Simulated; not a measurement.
# TlHg2Ti, r2SCAN with spin-orbit coupling: a self-consistent calculation at fixed positions

Program: an electronic-structure code (development build), plane waves with its own PAW datasets. The cell is a known structure type with other elements put in, then strained and with its atoms displaced. It was generated, and needn't be a real material.

## Input

Lengths are in Å, energies in eV and positions fractional. Keys for the starting density, mixing and convergence are left out.

```yaml
crystal:
  lattice:
    - [0.003812, 3.248028, 3.255067]
    - [3.2666, 0.00379, 3.255089]
    - [3.261532, 3.242982, 0.008858]
  atoms:
    - { symbol: Tl, position: [0.543418, 0.506421, 0.503385] }
    - { symbol: Hg, position: [0.748561, 0.730644, 0.760926] }
    - { symbol: Hg, position: [0.970891, 0.047803, 0.981574] }
    - { symbol: Ti, position: [0.273964, 0.242535, 0.205151], spin: 1, spin_axis: [0.70912, 0.70509, 0.00193] }
kpoints:
  mp_grid: { grid: [5, 5, 5], shift: [0.5, 0.5, 0.0] }
magnetization:
  noncollinear: true
  spin_orbit: true
scf:
  occupations: { method: gaussian, width: 0.0325 }
hamiltonian:
  pseudopotentials: { kind: paw_fr }
  xc: r2scan
basis:
  ecutwfc: 500
```

## Result

- Free energy: -41532.1366 eV per cell, -10383.0342 eV per atom (its zero depends on the PAW datasets)
- Energy extrapolated to zero smearing: -41532.1363 eV per cell
- Valence electrons: 65
- k-points at the start of the run: 125
- Spin: spinor wavefunctions
- Total spin moment of the cell: about (1.0, 1.0, 0.0) μB

Electrons near each atom are the smooth valence density's integral over a sphere (radii in Å: Tl 1.40, Hg 1.40, Ti 1.40). The spheres may overlap, only waves up to 11 Å⁻¹ are summed, and the values aren't ionic charges. The spin moments are the program's own, under a smooth weight round each atom that overlaps its neighbours', so an atom can show some of a neighbour's spin and they needn't add up to the total.

| Atom | Electrons | Spin moment (x, y, z), μB |
|---|---|---|
| Tl 1 | 11.76 | 0.03, 0.03, 0.00 |
| Hg 2 | 18.96 | -0.01, -0.01, 0.00 |
| Hg 3 | 19.00 | 0.02, 0.02, 0.00 |
| Ti 4 | 11.05 | 0.73, 0.72, 0.00 |

Long-wave Fourier components of the smooth valence density, as its integral over the cell times exp(-iG·r), in electrons:

| h k l | d, Å | Re | Im |
|---|---|---|---|
| 1 1 1 | 3.762 | 5.93 | -3.42 |
| 1 0 0 | 3.756 | 4.75 | 11.1 |
| 0 1 0 | 3.756 | 4.11 | 1.99 |
| 0 0 1 | 3.748 | 9.42 | 8.23 |
| 0 1 1 | 3.262 | -0.03 | -6.20 |
| 1 1 0 | 3.251 | -0.53 | -4.81 |
| 1 0 1 | 3.244 | -1.05 | 1.49 |
| 1 2 1 | 2.306 | 28.5 | -1.56 |
| 1 -1 0 | 2.301 | 28.1 | 1.09 |
| 1 1 2 | 2.300 | 28.5 | 1.88 |
| 1 0 -1 | 2.300 | 28.7 | -2.22 |
| 2 1 1 | 2.299 | 28.4 | -0.21 |
| 0 1 -1 | 2.293 | 28.2 | -3.44 |
| 1 2 2 | 1.967 | 5.47 | 3.27 |

This state isn't known to be the ground state.
